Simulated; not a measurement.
# PbRb2Cl6, a composed functional: a self-consistent calculation at fixed positions

Program: an electronic-structure code (development build), plane waves with its own PAW datasets. The cell is strained, with displaced atoms. It was generated, and needn't be a real material.

## Input

Lengths are in Å, energies in eV and positions fractional. Keys for the starting density, mixing and convergence are left out.

```yaml
crystal:
  lattice:
    - [0.060082, 5.100433, 5.095958]
    - [4.801169, 0.198843, 4.957196]
    - [4.975856, 5.136359, 0.024156]
  atoms:
    - { symbol: Pb, position: [0.998994, 0.996124, 0.993288] }
    - { symbol: Rb, position: [0.243531, 0.260812, 0.229144] }
    - { symbol: Rb, position: [0.72657, 0.752336, 0.73542] }
    - { symbol: Cl, position: [0.755567, 0.235118, 0.240374] }
    - { symbol: Cl, position: [0.231939, 0.724908, 0.251494] }
    - { symbol: Cl, position: [0.243471, 0.800691, 0.707463] }
    - { symbol: Cl, position: [0.759081, 0.24326, 0.732326] }
    - { symbol: Cl, position: [0.27361, 0.220391, 0.734552] }
    - { symbol: Cl, position: [0.765444, 0.771475, 0.242636] }
kpoints:
  mp_grid: { grid: [3, 3, 3], shift: [0.0, 0.5, 0.5] }
magnetization:
  spin_polarized: false
scf:
  occupations: { method: gaussian, width: 0.0195 }
  lower_state_search: "off"
hamiltonian:
  pseudopotentials: { kind: paw }
  xc: { exchange: { rpw86: 0.18, rpbe: 0.82 }, correlation: pbe }
basis:
  ecutwfc: 420
```

## Result

- Free energy: -25015.0800 eV per cell, -2779.4533 eV per atom (its zero depends on the PAW datasets)
- Energy extrapolated to zero smearing: -25015.0800 eV per cell
- Valence electrons: 74
- k-points at the start of the run: 14
- Spin: not polarised

Electrons near each atom are the smooth valence density's integral over a sphere (radii in Å: Pb 1.40, Rb 1.40, Cl 1.28). The spheres may overlap, only waves up to 11 Å⁻¹ are summed, and the values aren't ionic charges.

| Atom | Electrons |
|---|---|
| Pb 1 | 12.28 |
| Rb 2 | 7.46 |
| Rb 3 | 7.46 |
| Cl 4 | 6.29 |
| Cl 5 | 6.27 |
| Cl 6 | 6.29 |
| Cl 7 | 6.25 |
| Cl 8 | 6.25 |
| Cl 9 | 6.34 |

Long-wave Fourier components of the smooth valence density, as the integral over the cell of the density times exp(-iG·r), in electrons:

| h k l | d, Å | Re | Im |
|---|---|---|---|
| 1 1 1 | 5.835 | 15.8 | 1.11 |
| 0 0 1 | 5.803 | 9.38 | 0.32 |
| 1 0 0 | 5.741 | 11.7 | 0.03 |
| 0 1 0 | 5.532 | 14.3 | -0.03 |
| 1 0 1 | 5.013 | 8.67 | -1.77 |
| 1 1 0 | 5.011 | 8.51 | 0.92 |
| 0 1 1 | 4.853 | 8.36 | 1.92 |
| 2 1 1 | 3.605 | 10.1 | 3.28 |
| 1 1 2 | 3.574 | 9.76 | 0.23 |
| 1 0 -1 | 3.530 | 9.98 | 2.41 |
| 0 1 -1 | 3.486 | 9.06 | -3.88 |
| 1 2 1 | 3.445 | 10.0 | 4.75 |
| 1 -1 0 | 3.406 | 9.65 | -0.37 |
| 2 1 2 | 3.076 | 6.62 | 0.18 |

This state isn't known to be the ground state.
